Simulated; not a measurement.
# Ag2Cr4Se8, revPBE +U: a self-consistent calculation at fixed positions

Program: an electronic-structure code (development build), plane waves with its own PAW datasets. The cell is a known structure type with other elements put in, then strained and with its atoms displaced. It was generated, and needn't be a real material.

## Input

Lengths are in Å, energies in eV and positions fractional. Keys for the starting density, mixing and convergence are left out.

```yaml
crystal:
  lattice:
    - [0.037343, 5.261596, 5.365312]
    - [5.331669, -0.009669, 5.412324]
    - [5.365812, 5.342752, -0.043812]
  atoms:
    - { symbol: Ag, position: [0.131362, 0.134374, 0.128346] }
    - { symbol: Ag, position: [0.861975, 0.867659, 0.88533] }
    - { symbol: Cr, position: [0.497614, 0.493398, 0.501517] }
    - { symbol: Cr, position: [0.011729, 0.505898, 0.482451] }
    - { symbol: Cr, position: [0.499654, 0.504188, 0.996331] }
    - { symbol: Cr, position: [0.4829, 0.996036, 0.51656] }
    - { symbol: Se, position: [0.263016, 0.260587, 0.261497] }
    - { symbol: Se, position: [0.307476, 0.737309, 0.734174] }
    - { symbol: Se, position: [0.28023, 0.245745, 0.70506] }
    - { symbol: Se, position: [0.748796, 0.275768, 0.751961] }
    - { symbol: Se, position: [0.725512, 0.272129, 0.259776] }
    - { symbol: Se, position: [0.757991, 0.739401, 0.73694] }
    - { symbol: Se, position: [0.265854, 0.71162, 0.266884] }
    - { symbol: Se, position: [0.728318, 0.745837, 0.292193] }
kpoints:
  mp_grid: { grid: [3, 3, 3], shift: [0.0, 0.5, 0.0] }
magnetization:
  spin_polarized: false
scf:
  occupations: { method: fermi_dirac }
  lower_state_search: "off"
hamiltonian:
  pseudopotentials: { kind: paw }
  xc: revpbe
  hubbard:
    projectors: all-electron-ortho-atomic
    sites: [{ species: Cr, l: d, u_eff: 2.44 }]
basis:
  ecutwfc: 420
```

## Result

- Free energy: -72493.2748 eV per cell, -5178.0911 eV per atom (its zero depends on the PAW datasets)
- Energy extrapolated to zero smearing: -72493.0786 eV per cell
- Valence electrons: 222
- k-points at the start of the run: 14
- Spin: not polarised

Electrons near each atom are the smooth valence density's integral over a sphere (radii in Å: Ag 1.40, Cr 1.40, Se 1.40). The spheres may overlap, only waves up to 11 Å⁻¹ are summed, and the values aren't ionic charges.

| Atom | Electrons |
|---|---|
| Ag 1 | 18.18 |
| Ag 2 | 18.20 |
| Cr 3 | 13.25 |
| Cr 4 | 13.24 |
| Cr 5 | 13.25 |
| Cr 6 | 13.38 |
| Se 7 | 15.16 |
| Se 8 | 15.13 |
| Se 9 | 15.12 |
| Se 10 | 15.02 |
| Se 11 | 15.05 |
| Se 12 | 15.11 |
| Se 13 | 15.09 |
| Se 14 | 15.08 |

Eigenvalues of the Hubbard occupation matrices (for one spin):

- Cr 3 3d: 0.19 0.24 0.53 0.57 0.94
- Cr 4 3d: 0.16 0.31 0.45 0.64 0.92
- Cr 5 3d: 0.13 0.30 0.45 0.67 0.91
- Cr 6 3d: 0.17 0.34 0.44 0.67 0.87

Long-wave Fourier components of the smooth valence density, as its integral over the cell times exp(-iG·r), in electrons:

| h k l | d, Å | Re | Im |
|---|---|---|---|
| 0 0 1 | 6.238 | -14.0 | -0.77 |
| 0 1 0 | 6.184 | -13.0 | 0.30 |
| 1 1 1 | 6.170 | 11.4 | -0.18 |
| 1 0 0 | 6.112 | -16.3 | -0.96 |
| 1 1 0 | 5.410 | -3.95 | -1.93 |
| 0 1 1 | 5.330 | -1.67 | 2.86 |
| 1 0 1 | 5.306 | -1.54 | 1.18 |
| 0 1 -1 | 3.821 | 30.8 | -4.96 |
| 1 2 1 | 3.798 | -30.2 | 3.83 |
| 1 0 -1 | 3.795 | 32.6 | 8.78 |
| 1 1 2 | 3.786 | -31.0 | 6.83 |
| 2 1 1 | 3.756 | -30.8 | -6.29 |
| 1 -1 0 | 3.735 | 31.0 | 1.14 |
| 1 1 -1 | 3.271 | 35.3 | 0.45 |

This state isn't known to be the ground state.
